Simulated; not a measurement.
# CsFe2Sr2, PBE: a self-consistent calculation at fixed positions

Program: an electronic-structure code (development build), plane waves with its own PAW datasets. The cell is a known structure type with other elements put in, at an estimated volume. It was generated, and needn't be a real material.

## Input

Lengths are in Å, energies in eV and positions fractional. Keys for the starting density, mixing and convergence are left out.

```yaml
crystal:
  lattice:
    - [0.0, 4.206486, 0.0]
    - [4.206486, 0.0, 0.0]
    - [2.103243, 2.103243, -7.661036]
  atoms:
    - { symbol: Cs, position: [0.0, 0.0, 0.0] }
    - { symbol: Fe, position: [0.75, 0.25, 0.5] }
    - { symbol: Fe, position: [0.25, 0.75, 0.5] }
    - { symbol: Sr, position: [0.37, 0.37, 0.26] }
    - { symbol: Sr, position: [0.63, 0.63, 0.74] }
kpoints:
  mp_grid: { grid: [5, 5, 3], shift: [0.0, 0.0, 0.5] }
magnetization:
  spin_polarized: false
scf:
  occupations: { method: cold, width: 0.0137 }
  lower_state_search: "off"
hamiltonian:
  pseudopotentials: { kind: paw }
  xc: pbe
basis:
  ecutwfc: 420
```

## Result

- Free energy: -21713.0520 eV per cell, -4342.6104 eV per atom (its zero depends on the PAW datasets)
- Energy extrapolated to zero smearing: -21713.0519 eV per cell
- Valence electrons: 61
- k-points at the start of the run: 24
- Spin: not polarised

Electrons near each atom are the smooth valence density's integral over a sphere (radii in Å: Cs 1.40, Fe 1.40, Sr 1.40). The spheres may overlap, only waves up to 11 Å⁻¹ are summed, and the values aren't ionic charges.

| Atom | Electrons |
|---|---|
| Cs 1 | 6.75 |
| Fe 2 | 15.37 |
| Fe 3 | 15.37 |
| Sr 4 | 8.28 |
| Sr 5 | 8.28 |

Long-wave Fourier components of the smooth valence density, as its integral over the cell times exp(-iG·r), in electrons:

| h k l | d, Å | Re | Im |
|---|---|---|---|
| 0 0 1 | 7.661 | -24.2 | 0.00 |
| 0 1 0 | 4.056 | -3.84 | 0.00 |
| 0 1 1 | 4.056 | -3.84 | 0.00 |
| 1 0 0 | 4.056 | -3.84 | 0.00 |
| 1 0 1 | 4.056 | -3.84 | 0.00 |
| 0 0 2 | 3.830 | 18.3 | 0.00 |
| 0 1 2 | 3.247 | 11.1 | 0.00 |
| 0 1 -1 | 3.247 | 11.1 | 0.00 |
| 1 0 2 | 3.247 | 11.1 | 0.00 |
| 1 0 -1 | 3.247 | 11.1 | 0.00 |
| 1 1 1 | 2.974 | -10.7 | 0.00 |
| 1 -1 0 | 2.974 | -10.7 | 0.00 |
| 1 1 0 | 2.773 | 23.8 | 0.00 |
| 1 1 2 | 2.773 | 23.8 | 0.00 |

This state isn't known to be the ground state.
